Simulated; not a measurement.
# Ag2InLa, PBE: a self-consistent calculation at fixed positions

Program: an electronic-structure code (development build), plane waves with its own PAW datasets. The cell is strained, with displaced atoms. It was generated, and needn't be a real material.

## Input

Lengths are in Å, energies in eV and positions fractional. Keys for the starting density, mixing and convergence are left out.

```yaml
crystal:
  lattice:
    - [-0.003222, 3.561988, 3.570944]
    - [3.543984, 0.034387, 3.533334]
    - [3.557295, 3.537689, 0.021076]
  atoms:
    - { symbol: Ag, position: [0.25697, 0.228422, 0.231215] }
    - { symbol: Ag, position: [0.72798, 0.753129, 0.768279] }
    - { symbol: In, position: [0.006924, 0.019704, 0.999323] }
    - { symbol: La, position: [0.437155, 0.481609, 0.502498] }
kpoints:
  mp_grid: { grid: [5, 5, 5], shift: [0.0, 0.0, 0.5] }
magnetization:
  spin_polarized: false
scf:
  occupations: { method: fermi_dirac }
  lower_state_search: "off"
hamiltonian:
  pseudopotentials: { kind: paw }
  xc: pbe
basis:
  ecutwfc: 420
```

## Result

- Free energy: -27029.9532 eV per cell, -6757.4883 eV per atom (its zero depends on the PAW datasets)
- Energy extrapolated to zero smearing: -27029.9232 eV per cell
- Valence electrons: 62
- k-points at the start of the run: 63
- Spin: not polarised

Electrons near each atom are the smooth valence density's integral over a sphere (radii in Å: Ag 1.40, In 1.40, La 1.40). The spheres may overlap, only waves up to 11 Å⁻¹ are summed, and the values aren't ionic charges.

| Atom | Electrons |
|---|---|
| Ag 1 | 18.15 |
| Ag 2 | 18.15 |
| In 3 | 11.50 |
| La 4 | 8.33 |

Long-wave Fourier components of the smooth valence density, as the integral over the cell of the density times exp(-iG·r), in electrons:

| h k l | d, Å | Re | Im |
|---|---|---|---|
| 1 0 0 | 4.115 | 1.07 | -2.92 |
| 1 1 1 | 4.110 | 0.88 | -4.80 |
| 0 0 1 | 4.077 | 6.86 | 0.14 |
| 0 1 0 | 4.057 | 5.66 | -1.73 |
| 0 1 1 | 3.552 | -13.9 | -2.16 |
| 1 1 0 | 3.541 | -15.0 | -1.86 |
| 1 0 1 | 3.532 | -14.7 | 0.20 |
| 2 1 1 | 2.522 | 29.5 | 4.19 |
| 1 0 -1 | 2.514 | 30.1 | 1.75 |
| 1 1 2 | 2.508 | 29.7 | 2.55 |
| 1 2 1 | 2.502 | 29.2 | 3.27 |
| 1 -1 0 | 2.501 | 30.2 | 1.02 |
| 0 1 -1 | 2.480 | 30.2 | 0.76 |
| 2 1 0 | 2.147 | 5.83 | -2.26 |

This state isn't known to be the ground state.
